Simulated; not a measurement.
# LaRu2Si2, PBE with spin-orbit coupling: a self-consistent calculation at fixed positions

Program: an electronic-structure code (development build), plane waves with its own PAW datasets. The cell is strained, with displaced atoms. It was generated, and needn't be a real material.

## Input

Lengths are in Å, energies in eV and positions fractional. Keys for the starting density, mixing and convergence are left out.

```yaml
crystal:
  lattice:
    - [0.001204, 4.136039, -0.029821]
    - [4.309397, 0.001204, -0.136494]
    - [2.31624, 2.103783, -5.013664]
  atoms:
    - { symbol: La, position: [0.00731, 0.982695, 0.974241] }
    - { symbol: Ru, position: [0.791669, 0.214331, 0.469321] }
    - { symbol: Ru, position: [0.281647, 0.739409, 0.512041] }
    - { symbol: Si, position: [0.327253, 0.247308, 0.297813] }
    - { symbol: Si, position: [0.503992, 0.544646, 0.851587] }
kpoints:
  mp_grid: { grid: [5, 5, 4], shift: [0.5, 0.0, 0.0] }
magnetization:
  noncollinear: true
  spin_orbit: true
scf:
  occupations: { method: cold, width: 0.0592 }
hamiltonian:
  pseudopotentials: { kind: paw_fr }
  xc: pbe
basis:
  ecutwfc: 420
```

## Result

- Free energy: -19287.4486 eV per cell, -3857.4897 eV per atom (its zero depends on the PAW datasets)
- Energy extrapolated to zero smearing: -19287.4488 eV per cell
- Valence electrons: 51
- k-points at the start of the run: 51
- Spin: spinor wavefunctions, with every site's spin moment under 0.01 μB

Electrons near each atom are the smooth valence density's integral over a sphere (radii in Å: La 1.40, Ru 1.40, Si 1.40). The spheres may overlap, only waves up to 11 Å⁻¹ are summed, and the values aren't ionic charges.

| Atom | Electrons |
|---|---|
| La 1 | 8.33 |
| Ru 2 | 15.41 |
| Ru 3 | 15.53 |
| Si 4 | 5.16 |
| Si 5 | 3.68 |

Long-wave Fourier components of the smooth valence density, as its integral over the cell times exp(-iG·r), in electrons:

| h k l | d, Å | Re | Im |
|---|---|---|---|
| 0 0 1 | 4.923 | -18.1 | -0.78 |
| 0 1 1 | 4.039 | -2.75 | -0.09 |
| 0 1 0 | 3.853 | 5.85 | -0.47 |
| 1 0 1 | 3.833 | 5.58 | 0.11 |
| 1 0 0 | 3.794 | 3.72 | -2.05 |
| 1 -1 0 | 2.982 | -11.9 | 6.18 |
| 1 1 1 | 2.982 | -13.5 | 2.97 |
| 0 1 2 | 2.694 | 9.18 | 2.85 |
| 1 1 2 | 2.615 | 19.1 | 1.60 |
| 1 -1 -1 | 2.590 | 18.1 | -7.44 |
| 1 0 2 | 2.589 | -0.24 | 1.00 |
| 1 0 -1 | 2.553 | 0.45 | 0.60 |
| 0 1 -1 | 2.532 | 4.04 | 0.67 |
| 1 -1 1 | 2.513 | 17.8 | -4.87 |

This state isn't known to be the ground state.
